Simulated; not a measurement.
# BiH2, B3LYP: a self-consistent calculation at fixed positions

Program: an electronic-structure code (development build), plane waves with its own PAW datasets. The system is an isolated atom, molecule or cluster in a periodic box.

## Input

Lengths are in Å, energies in eV and positions fractional. Keys for the starting density, mixing and convergence are left out.

```yaml
crystal:
  lattice:
    - [13.416487, 0.0, 0.0]
    - [0.0, 13.416487, 0.0]
    - [0.0, 0.0, 13.416487]
  atoms:
    - { symbol: Bi, position: [0.5, 0.5, 0.5] }
    - { symbol: H, position: [0.5, 0.5, 0.637422689] }
    - { symbol: H, position: [0.5, 0.5, 0.362577311] }
kpoints:
  mp_grid: { grid: [1, 1, 1], shift: [0, 0, 0] }
magnetization:
  spin_polarized: false
scf:
  occupations: { method: fermi_dirac }
hamiltonian:
  pseudopotentials: { kind: paw }
  xc: b3lyp
basis:
  ecutwfc: 420
```

## Result

- Free energy: -12437.7985 eV per cell, -4145.9328 eV per atom (its zero depends on the PAW datasets)
- Valence electrons: 17
- k-points at the start of the run: 1
- Spin: not polarised

Electrons near each atom are the smooth valence density's integral over a sphere (radii in Å: Bi 1.40, H 0.66). The spheres may overlap, only waves up to 11 Å⁻¹ are summed, and the values aren't ionic charges.

| Atom | Electrons |
|---|---|
| Bi 1 | 12.82 |
| H 2 | 0.57 |
| H 3 | 0.57 |

Long-wave Fourier components of the smooth valence density, as its integral over the cell times exp(-iG·r), in electrons:

| h k l | d, Å | Re | Im |
|---|---|---|---|
| 0 0 1 | 13.416 | -15.7 | 0.00 |
| 0 1 0 | 13.416 | -16.3 | 0.00 |
| 1 0 0 | 13.416 | -16.3 | 0.00 |
| 0 1 1 | 9.487 | 15.1 | 0.00 |
| 0 1 -1 | 9.487 | 15.1 | 0.00 |
| 1 0 1 | 9.487 | 15.1 | 0.00 |
| 1 0 -1 | 9.487 | 15.1 | 0.00 |
| 1 1 0 | 9.487 | 15.7 | 0.00 |
| 1 -1 0 | 9.487 | 15.7 | 0.00 |
| 1 1 1 | 7.746 | -14.5 | 0.00 |
| 1 1 -1 | 7.746 | -14.5 | 0.00 |
| 1 -1 1 | 7.746 | -14.5 | 0.00 |
| 1 -1 -1 | 7.746 | -14.5 | 0.00 |
| 0 0 2 | 6.708 | 12.6 | 0.00 |

This state isn't known to be the ground state.
